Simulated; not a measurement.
# F6FeSn, r2SCAN +U with spin-orbit coupling: a self-consistent calculation at fixed positions

Program: an electronic-structure code (development build), plane waves with its own PAW datasets. The cell is strained, with displaced atoms. It was generated, and needn't be a real material.

## Input

Lengths are in Å, energies in eV and positions fractional. Keys for the starting density, mixing and convergence are left out.

```yaml
crystal:
  lattice:
    - [5.251009, -0.051632, 0.113907]
    - [-2.670219, 4.641343, 0.004377]
    - [-2.539089, 1.627318, 4.781417]
  atoms:
    - { symbol: F, position: [0.425162, 0.982999, 0.241749] }
    - { symbol: F, position: [0.015682, 0.186979, 0.269846] }
    - { symbol: F, position: [0.822251, 0.58123, 0.251718] }
    - { symbol: F, position: [0.585244, 0.020821, 0.754939] }
    - { symbol: F, position: [0.939225, 0.781736, 0.750591] }
    - { symbol: F, position: [0.178689, 0.421073, 0.75821] }
    - { symbol: Fe, position: [0.496329, 0.499549, 0.488985], spin: 4, spin_axis: [0.51471, 0.84233, 0.15985] }
    - { symbol: Sn, position: [0.025168, 0.999235, 0.010725] }
kpoints:
  mp_grid: { grid: [4, 4, 4], shift: [0.5, 0.5, 0.0] }
magnetization:
  noncollinear: true
  spin_orbit: true
scf:
  occupations: { method: methfessel_paxton, width: 0.1226 }
hamiltonian:
  pseudopotentials: { kind: paw_fr }
  xc: r2scan
  hubbard:
    projectors: all-electron-ortho-atomic
    sites: [{ species: Fe, l: d, u_eff: 2.25 }]
basis:
  ecutwfc: 500
```

## Result

- Free energy: -15371.8853 eV per cell, -1921.4857 eV per atom (its zero depends on the PAW datasets)
- Energy extrapolated to zero smearing: -15371.8853 eV per cell
- Valence electrons: 72
- k-points at the start of the run: 64
- Spin: spinor wavefunctions
- Total spin moment of the cell: about (2.1, 3.4, 0.6) μB

Electrons near each atom are the smooth valence density's integral over a sphere (radii in Å: F 0.96, Fe 1.40, Sn 1.40). The spheres may overlap, only waves up to 11 Å⁻¹ are summed, and the values aren't ionic charges. The spin moments are the program's own, under a smooth weight round each atom that overlaps its neighbours', so an atom can show some of a neighbour's spin and they needn't add up to the total.

| Atom | Electrons | Spin moment (x, y, z), μB |
|---|---|---|
| F 1 | 6.73 | 0.02, 0.03, 0.01 |
| F 2 | 6.67 | 0.02, 0.04, 0.01 |
| F 3 | 6.72 | 0.02, 0.03, 0.01 |
| F 4 | 6.68 | 0.01, 0.02, 0.01 |
| F 5 | 6.71 | 0.03, 0.04, 0.01 |
| F 6 | 6.72 | 0.01, 0.02, 0.00 |
| Fe 7 | 14.35 | 1.86, 3.04, 0.58 |
| Sn 8 | 12.48 | 0.00, 0.00, 0.00 |

Eigenvalues of the Hubbard occupation matrices (spin and orbital together):

- Fe 7 3d: 0.01 0.01 0.04 0.06 1.00 1.00 1.00 1.00 1.00 1.00

Long-wave Fourier components of the smooth valence density, as its integral over the cell times exp(-iG·r), in electrons:

| h k l | d, Å | Re | Im |
|---|---|---|---|
| 0 0 1 | 4.813 | -2.75 | -1.52 |
| 1 0 0 | 4.378 | 3.59 | 0.24 |
| 0 1 0 | 4.361 | 2.31 | 0.29 |
| 1 -1 -1 | 4.354 | 2.80 | -1.16 |
| 0 1 1 | 3.936 | 17.7 | -0.29 |
| 1 -1 0 | 3.924 | 17.3 | -0.76 |
| 1 0 -1 | 3.748 | 18.2 | -1.44 |
| 1 0 1 | 2.893 | 19.5 | -1.19 |
| 1 -1 -2 | 2.807 | 24.0 | -2.66 |
| 0 1 -1 | 2.807 | 21.9 | 1.32 |
| 1 -2 -1 | 2.677 | 4.06 | -1.75 |
| 1 1 0 | 2.630 | 1.63 | -0.26 |
| 2 -1 -1 | 2.623 | 6.51 | -3.32 |
| 0 1 2 | 2.478 | -5.85 | -3.00 |

This state isn't known to be the ground state.
